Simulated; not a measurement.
# Mo8S16Se, PBE: a self-consistent calculation at fixed positions

Program: an electronic-structure code (development build), plane waves with its own PAW datasets. The cell is a crystal's, with a point defect. It was generated, and needn't be a real material.

## Input

Lengths are in Å, energies in eV and positions fractional. Keys for the starting density, mixing and convergence are left out.

```yaml
crystal:
  lattice:
    - [10.00026, 5.795716, -0.111522]
    - [-3.118509, 5.42348, 0.100972]
    - [-1.715826, 0.926374, 6.499223]
  atoms:
    - { symbol: Mo, position: [0.992568, 0.001888, 0.001941] }
    - { symbol: Mo, position: [0.995297, 0.499376, 0.997724] }
    - { symbol: Mo, position: [0.249413, 0.254293, 0.99039] }
    - { symbol: Mo, position: [0.246584, 0.73939, 0.013758] }
    - { symbol: Mo, position: [0.497974, 0.002719, 0.998103] }
    - { symbol: Mo, position: [0.491876, 0.501249, 0.995021] }
    - { symbol: Mo, position: [0.750763, 0.245575, 0.011058] }
    - { symbol: Mo, position: [0.74474, 0.759209, 0.988475] }
    - { symbol: S, position: [0.067349, 0.288789, 0.76768] }
    - { symbol: S, position: [0.06651, 0.801132, 0.755827] }
    - { symbol: S, position: [0.317555, 0.051563, 0.757586] }
    - { symbol: S, position: [0.31305, 0.570399, 0.739165] }
    - { symbol: S, position: [0.561605, 0.309856, 0.746302] }
    - { symbol: S, position: [0.560995, 0.826053, 0.76234] }
    - { symbol: S, position: [0.808812, 0.063542, 0.747071] }
    - { symbol: S, position: [0.814607, 0.572371, 0.759272] }
    - { symbol: S, position: [0.101139, 0.184081, 0.244888] }
    - { symbol: S, position: [0.099927, 0.682867, 0.242199] }
    - { symbol: S, position: [0.35428, 0.430864, 0.24855] }
    - { symbol: S, position: [0.348476, 0.954793, 0.248391] }
    - { symbol: S, position: [0.598474, 0.178772, 0.253435] }
    - { symbol: S, position: [0.601164, 0.700644, 0.244599] }
    - { symbol: S, position: [0.858215, 0.430343, 0.250989] }
    - { symbol: S, position: [0.852485, 0.935534, 0.238414] }
    - { symbol: Se, position: [0.954213, 0.573394, 0.505913] }
kpoints:
  mp_grid: { grid: [2, 3, 3], shift: [0.5, 0.5, 0.0] }
magnetization:
  spin_polarized: false
scf:
  occupations: { method: fermi_dirac }
  lower_state_search: "off"
hamiltonian:
  pseudopotentials: { kind: paw }
  xc: pbe
total_charge: 1
basis:
  ecutwfc: 420
```

## Result

- Free energy: -59575.7587 eV per cell, -2383.0303 eV per atom (its zero depends on the PAW datasets)
- Energy extrapolated to zero smearing: -59575.6353 eV per cell
- Valence electrons: 223
- k-points at the start of the run: 9
- Spin: not polarised

Electrons near each atom are the smooth valence density's integral over a sphere (radii in Å: Mo 1.40, S 1.32, Se 1.40). The spheres may overlap, only waves up to 11 Å⁻¹ are summed, and the values aren't ionic charges.

| Atom | Electrons |
|---|---|
| Mo 1 | 12.80 |
| Mo 2 | 12.83 |
| Mo 3 | 12.78 |
| Mo 4 | 12.71 |
| Mo 5 | 12.85 |
| Mo 6 | 12.64 |
| Mo 7 | 12.70 |
| Mo 8 | 12.79 |
| S 9 | 5.58 |
| S 10 | 5.40 |
| S 11 | 5.37 |
| S 12 | 5.32 |
| S 13 | 5.30 |
| S 14 | 5.46 |
| S 15 | 5.37 |
| S 16 | 5.49 |
| S 17 | 5.36 |
| S 18 | 5.47 |
| S 19 | 5.39 |
| S 20 | 5.36 |
| S 21 | 5.32 |
| S 22 | 5.35 |
| S 23 | 5.51 |
| S 24 | 5.53 |
| Se 25 | 15.08 |

Long-wave Fourier components of the smooth valence density, as its integral over the cell times exp(-iG·r), in electrons:

| h k l | d, Å | Re | Im |
|---|---|---|---|
| 1 0 0 | 11.398 | 14.5 | 4.05 |
| 0 0 1 | 6.461 | 83.7 | 0.75 |
| 1 0 -1 | 6.070 | -12.2 | -3.25 |
| 0 1 0 | 6.035 | -10.7 | 5.88 |
| 2 0 0 | 5.699 | 12.3 | 9.71 |
| 1 1 0 | 5.440 | -15.0 | 5.24 |
| 1 0 1 | 5.259 | -12.8 | -4.18 |
| 1 -1 0 | 5.233 | -10.8 | -6.44 |
| 0 1 1 | 5.138 | 11.5 | -6.60 |
| 1 -1 -1 | 4.855 | 9.81 | 10.2 |
| 2 0 -1 | 4.677 | -10.4 | -6.24 |
| 1 1 1 | 4.530 | 11.9 | -3.40 |
| 2 1 0 | 4.244 | -11.5 | -3.23 |
| 2 -1 0 | 4.050 | -7.74 | -11.1 |

This state isn't known to be the ground state.
